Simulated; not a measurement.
# Rb2PtCl5, PBE: a self-consistent calculation at fixed positions

Program: an electronic-structure code (development build), plane waves with its own PAW datasets. The cell is a crystal's, with a point defect. It was generated, and needn't be a real material.

## Input

Lengths are in Å, energies in eV and positions fractional. Keys for the starting density, mixing and convergence are left out.

```yaml
crystal:
  lattice:
    - [0.006453, 4.854302, 4.812323]
    - [4.848206, -0.018018, 4.836795]
    - [4.858816, 4.889383, -0.028628]
  atoms:
    - { symbol: Rb, position: [0.257431, 0.242429, 0.237872] }
    - { symbol: Rb, position: [0.75862, 0.759111, 0.753239] }
    - { symbol: Pt, position: [0.003828, 0.996193, 0.999489] }
    - { symbol: Cl, position: [0.226028, 0.75858, 0.244742] }
    - { symbol: Cl, position: [0.237722, 0.751513, 0.755192] }
    - { symbol: Cl, position: [0.751623, 0.245058, 0.76568] }
    - { symbol: Cl, position: [0.232213, 0.244044, 0.740118] }
    - { symbol: Cl, position: [0.768953, 0.749839, 0.243844] }
kpoints:
  mp_grid: { grid: [3, 3, 3], shift: [0.0, 0.5, 0.0] }
magnetization:
  spin_polarized: false
scf:
  occupations: { method: fermi_dirac }
  lower_state_search: "off"
hamiltonian:
  pseudopotentials: { kind: paw }
  xc: pbe
basis:
  ecutwfc: 420
```

## Result

- Free energy: -24464.4689 eV per cell, -3058.0586 eV per atom (its zero depends on the PAW datasets)
- Energy extrapolated to zero smearing: -24464.4088 eV per cell
- Valence electrons: 71
- k-points at the start of the run: 14
- Spin: not polarised

Electrons near each atom are the smooth valence density's integral over a sphere (radii in Å: Rb 1.40, Pt 1.40, Cl 1.28). The spheres may overlap, only waves up to 11 Å⁻¹ are summed, and the values aren't ionic charges.

| Atom | Electrons |
|---|---|
| Rb 1 | 7.45 |
| Rb 2 | 7.45 |
| Pt 3 | 17.09 |
| Cl 4 | 6.28 |
| Cl 5 | 6.22 |
| Cl 6 | 6.23 |
| Cl 7 | 6.26 |
| Cl 8 | 6.25 |

Long-wave Fourier components of the smooth valence density, as its integral over the cell times exp(-iG·r), in electrons:

| h k l | d, Å | Re | Im |
|---|---|---|---|
| 0 0 1 | 5.636 | 16.8 | 5.93 |
| 0 1 0 | 5.620 | 16.7 | 6.23 |
| 1 1 1 | 5.592 | 16.5 | 6.11 |
| 1 0 0 | 5.582 | 18.0 | -6.13 |
| 1 0 1 | 4.881 | 7.11 | 0.33 |
| 0 1 1 | 4.850 | 18.1 | 0.56 |
| 1 1 0 | 4.839 | 7.15 | 1.54 |
| 0 1 -1 | 3.455 | 9.27 | 0.11 |
| 1 1 2 | 3.446 | 17.4 | 1.06 |
| 1 -1 0 | 3.434 | 17.5 | -2.25 |
| 1 0 -1 | 3.427 | 17.4 | -0.25 |
| 1 2 1 | 3.424 | 17.4 | -0.69 |
| 2 1 1 | 3.418 | 9.55 | -1.82 |
| 1 0 2 | 2.951 | 7.40 | 3.10 |

This state isn't known to be the ground state.
